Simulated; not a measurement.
# Er4Cu4, LDA: a self-consistent calculation at fixed positions

Program: an electronic-structure code (development build), plane waves with its own PAW datasets. The cell is a known structure type with other elements put in, at an estimated volume. It was generated, and needn't be a real material.

## Input

Lengths are in Å, energies in eV and positions fractional. Keys for the starting density, mixing and convergence are left out.

```yaml
crystal:
  lattice:
    - [7.17258373, 0.0, 0.0]
    - [0.0, 4.2276176, 0.0]
    - [0.0, 0.0, 5.5513133]
  atoms:
    - { symbol: Er, position: [0.181, 0.25, 0.128] }
    - { symbol: Er, position: [0.319, 0.75, 0.628] }
    - { symbol: Er, position: [0.681, 0.25, 0.372] }
    - { symbol: Er, position: [0.819, 0.75, 0.872] }
    - { symbol: Cu, position: [0.037, 0.25, 0.615] }
    - { symbol: Cu, position: [0.463, 0.75, 0.115] }
    - { symbol: Cu, position: [0.537, 0.25, 0.885] }
    - { symbol: Cu, position: [0.963, 0.75, 0.385] }
kpoints:
  mp_grid: { grid: [3, 4, 3], shift: [0.0, 0.0, 0.5] }
magnetization:
  spin_polarized: false
scf:
  occupations: { method: fermi_dirac }
  lower_state_search: "off"
hamiltonian:
  pseudopotentials: { kind: paw }
  xc: lda
basis:
  ecutwfc: 420
```

## Result

- Free energy: -73672.2167 eV per cell, -9209.0271 eV per atom (its zero depends on the PAW datasets)
- Energy extrapolated to zero smearing: -73671.1014 eV per cell
- Valence electrons: 164
- k-points at the start of the run: 12
- Spin: not polarised

Electrons near each atom are the smooth valence density's integral over a sphere (radii in Å: Er 1.40, Cu 1.40). The spheres may overlap, only waves up to 11 Å⁻¹ are summed, and the values aren't ionic charges.

| Atom | Electrons |
|---|---|
| Er 1 | 19.99 |
| Er 2 | 19.99 |
| Er 3 | 19.99 |
| Er 4 | 19.99 |
| Cu 5 | 18.64 |
| Cu 6 | 18.64 |
| Cu 7 | 18.64 |
| Cu 8 | 18.64 |

Long-wave Fourier components of the smooth valence density, as the integral over the cell of the density times exp(-iG·r), in electrons:

| h k l | d, Å | Re | Im |
|---|---|---|---|
| 1 0 1 | 4.390 | -28.1 | 0.00 |
| 1 0 -1 | 4.390 | -28.1 | 0.00 |
| 2 0 0 | 3.586 | 14.3 | 0.00 |
| 0 1 1 | 3.363 | -4.39 | 0.00 |
| 0 1 -1 | 3.363 | 4.39 | 0.00 |
| 1 1 1 | 3.045 | -26.9 | 0.00 |
| 1 1 -1 | 3.045 | -26.9 | 0.00 |
| 1 -1 1 | 3.045 | 26.9 | 0.00 |
| 1 -1 -1 | 3.045 | 26.9 | 0.00 |
| 2 0 1 | 3.012 | -14.8 | 0.00 |
| 2 0 -1 | 3.012 | 14.8 | 0.00 |
| 0 0 2 | 2.776 | 4.81 | 0.00 |
| 2 1 0 | 2.735 | -66.6 | 0.00 |
| 2 -1 0 | 2.735 | 66.6 | 0.00 |

This state isn't known to be the ground state. Spin polarisation was switched off, and a magnetic state may lie much lower.
